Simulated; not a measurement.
# CdMgC2O6, PBE: a self-consistent calculation at fixed positions

Program: an electronic-structure code (development build), plane waves with its own PAW datasets. The cell matches entry 9000106 of the Crystallography Open Database, at 1.036 times its volume per atom.

## Input

Lengths are in Å, energies in eV and positions fractional. Keys for the starting density, mixing and convergence are left out.

```yaml
crystal:
  lattice:
    - [2.417098, 4.186534, 0.0]
    - [-2.417098, 4.186534, 0.0]
    - [0.0, -2.791022, 5.276095]
  atoms:
    - { symbol: Cd, position: [0.0, 0.0, 0.0] }
    - { symbol: Mg, position: [0.5, 0.5, 0.5] }
    - { symbol: C, position: [0.2435, 0.2435, 0.7305] }
    - { symbol: C, position: [0.7565, 0.7565, 0.2695] }
    - { symbol: O, position: [0.7618, 0.7662, 0.8367] }
    - { symbol: O, position: [0.3087, 0.7618, 0.8367] }
    - { symbol: O, position: [0.7662, 0.3087, 0.8367] }
    - { symbol: O, position: [0.2382, 0.2338, 0.1633] }
    - { symbol: O, position: [0.6913, 0.2382, 0.1633] }
    - { symbol: O, position: [0.2338, 0.6913, 0.1633] }
kpoints:
  mp_grid: { grid: [5, 5, 4], shift: [0.0, 0.0, 0.0] }
magnetization:
  spin_polarized: false
scf:
  occupations: { method: fermi_dirac, width: 0.0733 }
  lower_state_search: "off"
hamiltonian:
  pseudopotentials: { kind: paw }
  xc: pbe
basis:
  ecutwfc: 420
```

## Result

- Free energy: -14048.4141 eV per cell, -1404.8414 eV per atom (its zero depends on the PAW datasets)
- Energy extrapolated to zero smearing: -14048.3698 eV per cell
- Valence electrons: 74
- k-points at the start of the run: 51
- Spin: not polarised

Electrons near each atom are the smooth valence density's integral over a sphere (radii in Å: Cd 1.40, Mg 1.40, C 1.06, O 0.95). The spheres may overlap, only waves up to 11 Å⁻¹ are summed, and the values aren't ionic charges.

| Atom | Electrons |
|---|---|
| Cd 1 | 22.42 |
| Mg 2 | 9.09 |
| C 3 | 2.79 |
| C 4 | 2.79 |
| O 5 | 5.64 |
| O 6 | 5.64 |
| O 7 | 5.64 |
| O 8 | 5.64 |
| O 9 | 5.64 |
| O 10 | 5.64 |

Long-wave Fourier components of the smooth valence density, as its integral over the cell times exp(-iG·r), in electrons:

| h k l | d, Å | Re | Im |
|---|---|---|---|
| 0 0 1 | 5.276 | 24.7 | 0.00 |
| 1 0 0 | 4.047 | 5.95 | 0.00 |
| 0 1 0 | 4.047 | 5.95 | 0.00 |
| 1 1 -1 | 4.047 | 5.95 | 0.00 |
| 1 0 -1 | 3.701 | 25.4 | 0.00 |
| 0 1 -1 | 3.701 | 25.4 | 0.00 |
| 1 1 0 | 3.701 | 25.4 | 0.00 |
| 1 0 1 | 2.876 | 14.8 | 0.00 |
| 0 1 1 | 2.876 | 14.8 | 0.00 |
| 1 1 -2 | 2.876 | 14.8 | 0.00 |
| 0 0 2 | 2.638 | 4.10 | 0.00 |
| 0 1 -2 | 2.525 | 13.6 | 0.00 |
| 1 0 -2 | 2.525 | 13.6 | 0.00 |
| 1 1 1 | 2.525 | 13.6 | 0.00 |

This state isn't known to be the ground state.
